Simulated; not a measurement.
# Rh3F9, r2SCAN: a self-consistent calculation at fixed positions

Program: an electronic-structure code (development build), plane waves with its own PAW datasets. The cell is strained, with displaced atoms. It was generated, and needn't be a real material.

## Input

Lengths are in Å, energies in eV and positions fractional. Keys for the starting density, mixing and convergence are left out.

```yaml
crystal:
  lattice:
    - [2.449634, 4.243215, -0.010813]
    - [-2.374246, 4.19969, 0.031399]
    - [-0.058906, 0.016586, 6.762207]
  atoms:
    - { symbol: Rh, position: [0.997104, 0.987824, 0.997841] }
    - { symbol: Rh, position: [0.342742, 0.325531, 0.660252] }
    - { symbol: Rh, position: [0.676868, 0.659512, 0.340908] }
    - { symbol: F, position: [0.672066, 0.98745, 0.498786] }
    - { symbol: F, position: [0.334954, 0.664164, 0.496241] }
    - { symbol: F, position: [0.996459, 0.336369, 0.508779] }
    - { symbol: F, position: [0.183321, 0.663814, 0.176437] }
    - { symbol: F, position: [0.171204, 0.168456, 0.163094] }
    - { symbol: F, position: [0.667135, 0.155936, 0.168635] }
    - { symbol: F, position: [0.837862, 0.314616, 0.840457] }
    - { symbol: F, position: [0.338992, 0.839678, 0.831067] }
    - { symbol: F, position: [0.814029, 0.838514, 0.832655] }
kpoints:
  mp_grid: { grid: [4, 4, 3], shift: [0.5, 0.5, 0.0] }
magnetization:
  spin_polarized: false
scf:
  occupations: { method: fermi_dirac, width: 0.0108 }
  lower_state_search: "off"
hamiltonian:
  pseudopotentials: { kind: paw }
  xc: r2scan
basis:
  ecutwfc: 500
```

## Result

- Free energy: -26521.2192 eV per cell, -2210.1016 eV per atom (its zero depends on the PAW datasets)
- Energy extrapolated to zero smearing: -26521.2191 eV per cell
- Valence electrons: 114
- k-points at the start of the run: 24
- Spin: not polarised

Electrons near each atom are the smooth valence density's integral over a sphere (radii in Å: Rh 1.40, F 0.96). The spheres may overlap, only waves up to 11 Å⁻¹ are summed, and the values aren't ionic charges.

| Atom | Electrons |
|---|---|
| Rh 1 | 18.48 |
| Rh 2 | 16.04 |
| Rh 3 | 16.13 |
| F 4 | 6.75 |
| F 5 | 6.73 |
| F 6 | 6.76 |
| F 7 | 6.80 |
| F 8 | 6.74 |
| F 9 | 6.77 |
| F 10 | 6.86 |
| F 11 | 6.76 |
| F 12 | 6.79 |

Long-wave Fourier components of the smooth valence density, as the integral over the cell of the density times exp(-iG·r), in electrons:

| h k l | d, Å | Re | Im |
|---|---|---|---|
| 0 0 1 | 6.761 | -1.24 | 0.15 |
| 1 1 0 | 4.221 | 5.24 | 1.10 |
| 1 0 0 | 4.220 | 4.91 | 1.22 |
| 0 1 0 | 4.155 | 7.18 | 0.43 |
| 1 0 -1 | 3.601 | 12.6 | 0.52 |
| 1 1 1 | 3.589 | 13.1 | 0.21 |
| 1 1 -1 | 3.572 | 28.6 | 0.90 |
| 0 1 1 | 3.568 | 31.2 | 1.52 |
| 1 0 1 | 3.560 | 28.1 | -0.80 |
| 0 1 -1 | 3.513 | 12.4 | -1.80 |
| 0 0 2 | 3.381 | 1.44 | 0.54 |
| 1 0 -2 | 2.655 | 34.6 | 0.26 |
| 0 1 2 | 2.645 | -12.7 | 0.63 |
| 1 1 2 | 2.645 | 32.3 | 0.44 |

This state isn't known to be the ground state.
